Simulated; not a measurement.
# I4Cr2, PBE0: a self-consistent calculation at fixed positions

Program: an electronic-structure code (development build), plane waves with its own PAW datasets. The cell matches entry 2106843 of the Crystallography Open Database, at 0.961 times its volume per atom.

## Input

Lengths are in Å, energies in eV and positions fractional. Keys for the starting density, mixing and convergence are left out.

```yaml
crystal:
  lattice:
    - [1.93194339, 3.7306493, 0.0]
    - [1.93194339, -3.7306493, 0.0]
    - [0.0, 0.0, -13.37605555]
  atoms:
    - { symbol: I, position: [0.53, 0.47, 0.741], spin: 0.0 }
    - { symbol: I, position: [0.47, 0.53, 0.241], spin: 0.0 }
    - { symbol: I, position: [0.207, 0.793, 0.0], spin: 0.0 }
    - { symbol: I, position: [0.793, 0.207, 0.5], spin: 0.0 }
    - { symbol: Cr, position: [0.664, 0.336, 0.62], spin: 3.0 }
    - { symbol: Cr, position: [0.336, 0.664, 0.12], spin: 3.0 }
kpoints:
  mp_grid: { grid: [5, 5, 2], shift: [0, 0, 0] }
magnetization:
  spin_polarized: true
scf:
  occupations: { method: fermi_dirac }
hamiltonian:
  pseudopotentials: { kind: paw }
  xc: pbe0
basis:
  ecutwfc: 420
```

## Result

- Free energy: -36800.2760 eV per cell, -6133.3793 eV per atom (its zero depends on the PAW datasets)
- Energy extrapolated to zero smearing: -36800.2696 eV per cell
- Valence electrons: 96
- k-points at the start of the run: 18
- Spin: collinear
- Total spin moment of the cell: about 7.8 μB

Electrons near each atom are the smooth valence density's integral over a sphere (radii in Å: I 1.40, Cr 1.40). The spheres may overlap, only waves up to 11 Å⁻¹ are summed, and the values aren't ionic charges. The spin moments are the program's own, from other spheres that don't overlap.

| Atom | Electrons | Spin moment, μB |
|---|---|---|
| I 1 | 15.85 | 0.00 |
| I 2 | 15.85 | 0.00 |
| I 3 | 15.97 | 0.00 |
| I 4 | 15.97 | 0.00 |
| Cr 5 | 15.42 | 2.56 |
| Cr 6 | 15.42 | 2.56 |

Long-wave Fourier components of the smooth valence density, as its integral over the cell times exp(-iG·r), in electrons:

| h k l | d, Å | Re | Im |
|---|---|---|---|
| 0 0 2 | 6.688 | 1.78 | -28.7 |
| 1 -1 0 | 3.731 | -8.30 | 0.00 |
| 1 -1 1 | 3.594 | 21.3 | 2.02 |
| 1 -1 -1 | 3.594 | -21.3 | 2.02 |
| 1 0 0 | 3.431 | -26.6 | 0.00 |
| 0 1 0 | 3.431 | -26.6 | 0.00 |
| 0 0 4 | 3.344 | 23.6 | 2.41 |
| 1 0 1 | 3.324 | -16.0 | -34.1 |
| 1 0 -1 | 3.324 | 16.0 | -34.1 |
| 0 1 1 | 3.324 | 16.0 | 34.1 |
| 0 1 -1 | 3.324 | -16.0 | 34.1 |
| 1 -1 2 | 3.258 | -39.4 | 7.17 |
| 1 -1 -2 | 3.258 | -39.4 | -7.17 |
| 1 0 2 | 3.053 | 24.9 | 12.2 |

This state isn't known to be the ground state.
